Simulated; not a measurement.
# VF6Rb2Tl, a composed functional: a self-consistent calculation at fixed positions

Program: an electronic-structure code (development build), plane waves with its own PAW datasets. The cell is a known structure type with other elements put in, then strained and with its atoms displaced. It was generated, and needn't be a real material.

## Input

Lengths are in Å, energies in eV and positions fractional. Keys for the starting density, mixing and convergence are left out.

```yaml
crystal:
  lattice:
    - [0.03739, 4.608365, 4.667993]
    - [4.687916, -0.012272, 4.717654]
    - [4.653548, 4.623659, 0.022095]
  atoms:
    - { symbol: V, position: [0.974331, 0.020994, 0.004306] }
    - { symbol: F, position: [0.81782, 0.249815, 0.161132] }
    - { symbol: F, position: [0.208664, 0.76575, 0.218601] }
    - { symbol: F, position: [0.18303, 0.801888, 0.786762] }
    - { symbol: F, position: [0.789584, 0.229794, 0.769786] }
    - { symbol: F, position: [0.216959, 0.193526, 0.790499] }
    - { symbol: F, position: [0.775819, 0.778311, 0.207629] }
    - { symbol: Rb, position: [0.267736, 0.228138, 0.289014] }
    - { symbol: Rb, position: [0.731714, 0.783068, 0.738177] }
    - { symbol: Tl, position: [0.45715, 0.52143, 0.490008] }
kpoints:
  mp_grid: { grid: [4, 4, 4], shift: [0.5, 0.0, 0.0] }
magnetization:
  spin_polarized: false
scf:
  occupations: { method: methfessel_paxton, width: 0.0214 }
  lower_state_search: "off"
hamiltonian:
  pseudopotentials: { kind: paw }
  xc: { exchange: { b88: 0.4, rpw86: 0.6 }, correlation: pbesol }
basis:
  ecutwfc: 420
```

## Result

- Free energy: -25958.2419 eV per cell, -2595.8242 eV per atom (its zero depends on the PAW datasets)
- Energy extrapolated to zero smearing: -25958.2413 eV per cell
- Valence electrons: 86
- k-points at the start of the run: 32
- Spin: not polarised

Electrons near each atom are the smooth valence density's integral over a sphere (radii in Å: V 1.40, F 0.96, Rb 1.40, Tl 1.40). The spheres may overlap, only waves up to 11 Å⁻¹ are summed, and the values aren't ionic charges.

| Atom | Electrons |
|---|---|
| V 1 | 12.75 |
| F 2 | 6.72 |
| F 3 | 6.68 |
| F 4 | 6.68 |
| F 5 | 6.69 |
| F 6 | 6.70 |
| F 7 | 6.67 |
| Rb 8 | 7.42 |
| Rb 9 | 7.42 |
| Tl 10 | 11.15 |

Long-wave Fourier components of the smooth valence density, as its integral over the cell times exp(-iG·r), in electrons:

| h k l | d, Å | Re | Im |
|---|---|---|---|
| 0 1 0 | 5.408 | 9.86 | -0.09 |
| 1 1 1 | 5.389 | 10.2 | -1.56 |
| 0 0 1 | 5.356 | 8.93 | 0.24 |
| 1 0 0 | 5.332 | 10.4 | -0.97 |
| 1 1 0 | 4.681 | 21.0 | -1.06 |
| 0 1 1 | 4.652 | 22.3 | 1.08 |
| 1 0 1 | 4.622 | 21.2 | 7.40 |
| 1 2 1 | 3.325 | 15.8 | -1.59 |
| 0 1 -1 | 3.299 | 14.4 | -6.13 |
| 1 1 2 | 3.280 | 16.1 | -1.25 |
| 2 1 1 | 3.279 | 14.9 | 1.59 |
| 1 -1 0 | 3.277 | 15.4 | 3.56 |
| 1 0 -1 | 3.275 | 18.4 | 4.74 |
| 1 2 0 | 2.834 | -8.62 | -1.82 |

This state isn't known to be the ground state.
